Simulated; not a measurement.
# V2Gd, PBE: a self-consistent calculation at fixed positions

Program: an electronic-structure code (development build), plane waves with its own PAW datasets. The cell is a known structure type with other elements put in, at an estimated volume. It was generated, and needn't be a real material.

## Input

Lengths are in Å, energies in eV and positions fractional. Keys for the starting density, mixing and convergence are left out.

```yaml
crystal:
  lattice:
    - [0.0, 4.02202991, 0.0]
    - [4.02202991, 0.0, 0.0]
    - [2.01101495, 2.01101495, -4.85777618]
  atoms:
    - { symbol: V, position: [0.75, 0.25, 0.5] }
    - { symbol: V, position: [0.25, 0.75, 0.5] }
    - { symbol: Gd, position: [0.0, 0.0, 0.0] }
kpoints:
  mp_grid: { grid: [5, 5, 4], shift: [0.0, 0.0, 0.0] }
magnetization:
  spin_polarized: true
scf:
  occupations: { method: methfessel_paxton, width: 0.1081 }
hamiltonian:
  pseudopotentials: { kind: paw }
  xc: pbe
basis:
  ecutwfc: 420
```

## Result

- Free energy: -15154.2106 eV per cell, -5051.4035 eV per atom (its zero depends on the PAW datasets)
- Energy extrapolated to zero smearing: -15154.2107 eV per cell
- Valence electrons: 44
- k-points at the start of the run: 51 (the crystal's symmetry wasn't imposed)
- Spin: collinear
- Total spin moment of the cell: about 7.4 μB

Electrons near each atom are the smooth valence density's integral over a sphere (radii in Å: V 1.40, Gd 1.40). The spheres may overlap, only waves up to 11 Å⁻¹ are summed, and the values aren't ionic charges. The spin moments are the program's own, from other spheres that don't overlap.

| Atom | Electrons | Spin moment, μB |
|---|---|---|
| V 1 | 11.90 | -2.24 |
| V 2 | 11.89 | 2.27 |
| Gd 3 | 15.73 | 7.08 |

Long-wave Fourier components of the smooth valence density, as its integral over the cell times exp(-iG·r), in electrons:

| h k l | d, Å | Re | Im |
|---|---|---|---|
| 0 0 1 | 4.858 | -7.45 | 0.00 |
| 0 1 0 | 3.716 | 12.1 | -0.01 |
| 1 0 0 | 3.716 | 12.1 | 0.01 |
| 0 1 1 | 3.716 | 12.1 | 0.00 |
| 1 0 1 | 3.716 | 12.1 | 0.00 |
| 1 1 1 | 2.844 | -5.86 | 0.00 |
| 1 -1 0 | 2.844 | -5.87 | 0.00 |
| 0 1 -1 | 2.522 | 8.71 | 0.00 |
| 1 0 -1 | 2.522 | 8.71 | 0.00 |
| 0 1 2 | 2.522 | 8.71 | 0.00 |
| 1 0 2 | 2.522 | 8.71 | 0.00 |
| 1 1 0 | 2.454 | 22.7 | 0.00 |
| 1 -1 1 | 2.454 | 22.7 | 0.00 |
| 1 -1 -1 | 2.454 | 22.7 | 0.00 |

This state isn't known to be the ground state.
